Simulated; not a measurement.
# P2NaTl, PBE: a self-consistent calculation at fixed positions

Program: an electronic-structure code (development build), plane waves with its own PAW datasets. The cell is a known structure type with other elements put in, at an estimated volume. It was generated, and needn't be a real material.

## Input

Lengths are in Å, energies in eV and positions fractional. Keys for the starting density, mixing and convergence are left out.

```yaml
crystal:
  lattice:
    - [1.830195, 3.169985, 0.0]
    - [-1.830195, 3.169985, 0.0]
    - [0.0, -2.113323, 6.009595]
  atoms:
    - { symbol: P, position: [0.25, 0.25, 0.75] }
    - { symbol: P, position: [0.75, 0.75, 0.25] }
    - { symbol: Na, position: [0.5, 0.5, 0.5] }
    - { symbol: Tl, position: [0.0, 0.0, 0.0] }
kpoints:
  mp_grid: { grid: [6, 6, 3], shift: [0.5, 0.5, 0.0] }
magnetization:
  spin_polarized: false
scf:
  occupations: { method: fermi_dirac }
  lower_state_search: "off"
hamiltonian:
  pseudopotentials: { kind: paw }
  xc: pbe
basis:
  ecutwfc: 420
```

## Result

- Free energy: -14439.2521 eV per cell, -3609.8130 eV per atom (its zero depends on the PAW datasets)
- Energy extrapolated to zero smearing: -14439.2159 eV per cell
- Valence electrons: 32
- k-points at the start of the run: 33
- Spin: not polarised

Electrons near each atom are the smooth valence density's integral over a sphere (radii in Å: P 1.39, Na 1.40, Tl 1.40). The spheres may overlap, only waves up to 11 Å⁻¹ are summed, and the values aren't ionic charges.

| Atom | Electrons |
|---|---|
| P 1 | 4.51 |
| P 2 | 4.51 |
| Na 3 | 8.71 |
| Tl 4 | 11.58 |

Long-wave Fourier components of the smooth valence density, as its integral over the cell times exp(-iG·r), in electrons:

| h k l | d, Å | Re | Im |
|---|---|---|---|
| 0 0 1 | 6.010 | 2.67 | 0.00 |
| 0 1 0 | 3.122 | 0.44 | 0.00 |
| 1 0 0 | 3.122 | 0.44 | 0.00 |
| 1 1 -1 | 3.122 | 0.44 | 0.00 |
| 0 0 2 | 3.005 | 10.0 | 0.00 |
| 0 1 -1 | 2.990 | 9.95 | 0.00 |
| 1 0 -1 | 2.990 | 9.95 | 0.00 |
| 1 1 0 | 2.990 | 9.94 | 0.00 |
| 0 1 1 | 2.593 | 14.4 | 0.00 |
| 1 0 1 | 2.593 | 14.4 | 0.00 |
| 1 1 -2 | 2.593 | 14.4 | 0.00 |
| 1 0 -2 | 2.381 | -0.83 | 0.00 |
| 1 1 1 | 2.381 | -0.83 | 0.00 |
| 0 1 -2 | 2.381 | -0.83 | 0.00 |

This state isn't known to be the ground state.
